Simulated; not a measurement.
# BiRb2NaN6, r2SCAN with spin-orbit coupling: a self-consistent calculation at fixed positions

Program: an electronic-structure code (development build), plane waves with its own PAW datasets. The cell is a known structure type with other elements put in, then strained and with its atoms displaced. It was generated, and needn't be a real material.

## Input

Lengths are in Å, energies in eV and positions fractional. Keys for the starting density, mixing and convergence are left out.

```yaml
crystal:
  lattice:
    - [0.004442, 4.296661, 4.349969]
    - [4.337952, 0.006442, 4.34797]
    - [4.338244, 4.294954, 0.00615]
  atoms:
    - { symbol: Bi, position: [0.003374, 0.000418, 0.998179] }
    - { symbol: Rb, position: [0.244983, 0.256975, 0.243277] }
    - { symbol: Rb, position: [0.745133, 0.746461, 0.755529] }
    - { symbol: Na, position: [0.49919, 0.498486, 0.506866] }
    - { symbol: "N", position: [0.756119, 0.233655, 0.250178] }
    - { symbol: "N", position: [0.240366, 0.751676, 0.248889] }
    - { symbol: "N", position: [0.232185, 0.756252, 0.766597] }
    - { symbol: "N", position: [0.763695, 0.250399, 0.758344] }
    - { symbol: "N", position: [0.244103, 0.236869, 0.762973] }
    - { symbol: "N", position: [0.767607, 0.748932, 0.252688] }
kpoints:
  mp_grid: { grid: [4, 4, 4], shift: [0.0, 0.0, 0.0] }
magnetization:
  noncollinear: true
  spin_orbit: true
scf:
  occupations: { method: fermi_dirac }
hamiltonian:
  pseudopotentials: { kind: paw_fr }
  xc: r2scan
basis:
  ecutwfc: 500
```

## Result

- Free energy: -22701.2065 eV per cell, -2270.1206 eV per atom (its zero depends on the PAW datasets)
- Energy extrapolated to zero smearing: -22700.9673 eV per cell
- Valence electrons: 72
- k-points at the start of the run: 36
- Spin: spinor wavefunctions, with every site's spin moment under 0.01 μB

Electrons near each atom are the smooth valence density's integral over a sphere (radii in Å: Bi 1.40, Rb 1.40, Na 1.40, N 1.02). The spheres may overlap, only waves up to 11 Å⁻¹ are summed, and the values aren't ionic charges.

| Atom | Electrons |
|---|---|
| Bi 1 | 13.52 |
| Rb 2 | 7.52 |
| Rb 3 | 7.52 |
| Na 4 | 8.77 |
| N 5 | 4.46 |
| N 6 | 4.47 |
| N 7 | 4.49 |
| N 8 | 4.50 |
| N 9 | 4.49 |
| N 10 | 4.45 |

Long-wave Fourier components of the smooth valence density, as its integral over the cell times exp(-iG·r), in electrons:

| h k l | d, Å | Re | Im |
|---|---|---|---|
| 1 1 1 | 5.000 | 5.37 | 0.03 |
| 1 0 0 | 4.993 | 5.42 | -0.30 |
| 0 0 1 | 4.991 | 4.95 | 0.45 |
| 0 1 0 | 4.990 | 4.01 | -0.07 |
| 1 1 0 | 4.346 | 14.4 | -0.03 |
| 0 1 1 | 4.336 | 14.4 | -0.19 |
| 1 0 1 | 4.293 | 14.3 | -1.35 |
| 1 2 1 | 3.071 | 16.6 | -0.81 |
| 1 0 -1 | 3.068 | 16.6 | -0.32 |
| 2 1 1 | 3.057 | 16.6 | 1.29 |
| 1 1 2 | 3.052 | 16.5 | -0.19 |
| 0 1 -1 | 3.051 | 16.4 | -0.04 |
| 1 -1 0 | 3.049 | 16.5 | -0.37 |
| 2 2 1 | 2.619 | 0.36 | -0.13 |

A later search on this cell and these settings reached a lower state, so the state above isn't the ground state.
